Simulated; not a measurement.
# Li2GeTeO6, a composed functional: a self-consistent calculation at fixed positions

Program: an electronic-structure code (development build), plane waves with its own PAW datasets. The cell is a slab in vacuum. It was generated, and needn't be a real material.

## Input

Lengths are in Å, energies in eV and positions fractional. Keys for the starting density, mixing and convergence are left out.

```yaml
crystal:
  lattice:
    - [4.985285, 0.0, 0.0]
    - [-2.64724, -5.020914, 0.0]
    - [0.0, 0.0, 12.57538]
  atoms:
    - { symbol: Li, position: [0.426445, 0.815597, 0.11284] }
    - { symbol: Li, position: [0.005694, 0.082679, 0.028683] }
    - { symbol: Ge, position: [0.721805, 0.40722, 0.189617] }
    - { symbol: Te, position: [0.176235, 0.268929, 0.301341] }
    - { symbol: O, position: [0.144472, 0.594631, 0.217629] }
    - { symbol: O, position: [0.630393, 0.520182, 0.298055] }
    - { symbol: O, position: [0.694332, 0.651609, 0.095912] }
    - { symbol: O, position: [0.298611, 0.173377, 0.169162] }
    - { symbol: O, position: [0.765925, 0.204741, 0.052813] }
    - { symbol: O, position: [0.783621, 0.097055, 0.248307] }
kpoints:
  mp_grid: { grid: [4, 4, 1], shift: [0.0, 0.0, 0.0] }
magnetization:
  spin_polarized: false
scf:
  occupations: { method: fermi_dirac }
  lower_state_search: "off"
hamiltonian:
  pseudopotentials: { kind: paw }
  xc: { exchange: { rpbe: 0.15, pbe: 0.85 }, correlation: lyp }
basis:
  ecutwfc: 420
```

## Result

- Free energy: -15087.6333 eV per cell, -1508.7633 eV per atom (its zero depends on the PAW datasets)
- Energy extrapolated to zero smearing: -15087.4935 eV per cell
- Valence electrons: 72
- k-points at the start of the run: 10
- Spin: not polarised

Electrons near each atom are the smooth valence density's integral over a sphere (radii in Å: Li 1.40, Ge 1.40, Te 1.40, O 0.95). The spheres may overlap, only waves up to 11 Å⁻¹ are summed, and the values aren't ionic charges.

| Atom | Electrons |
|---|---|
| Li 1 | 3.14 |
| Li 2 | 3.49 |
| Ge 3 | 14.69 |
| Te 4 | 14.55 |
| O 5 | 5.63 |
| O 6 | 5.82 |
| O 7 | 5.51 |
| O 8 | 5.73 |
| O 9 | 5.48 |
| O 10 | 5.71 |

Long-wave Fourier components of the smooth valence density, as its integral over the cell times exp(-iG·r), in electrons:

| h k l | d, Å | Re | Im |
|---|---|---|---|
| 0 0 1 | 12.575 | 18.1 | -57.4 |
| 0 0 2 | 6.288 | -29.2 | -16.6 |
| 0 1 0 | 5.021 | -13.0 | -22.8 |
| 0 1 1 | 4.663 | -18.6 | 12.1 |
| 0 1 -1 | 4.663 | 19.1 | -14.7 |
| 1 -1 0 | 4.519 | 6.63 | -1.36 |
| 1 0 0 | 4.410 | 1.27 | 9.76 |
| 1 -1 1 | 4.253 | -7.47 | -9.24 |
| 1 -1 -1 | 4.253 | -2.55 | 2.51 |
| 0 0 3 | 4.192 | -2.39 | 11.6 |
| 1 0 1 | 4.161 | 2.78 | 10.4 |
| 1 0 -1 | 4.161 | -6.27 | 12.0 |
| 0 1 2 | 3.924 | 13.8 | 14.4 |
| 0 1 -2 | 3.924 | 10.2 | 9.64 |

This state isn't known to be the ground state.
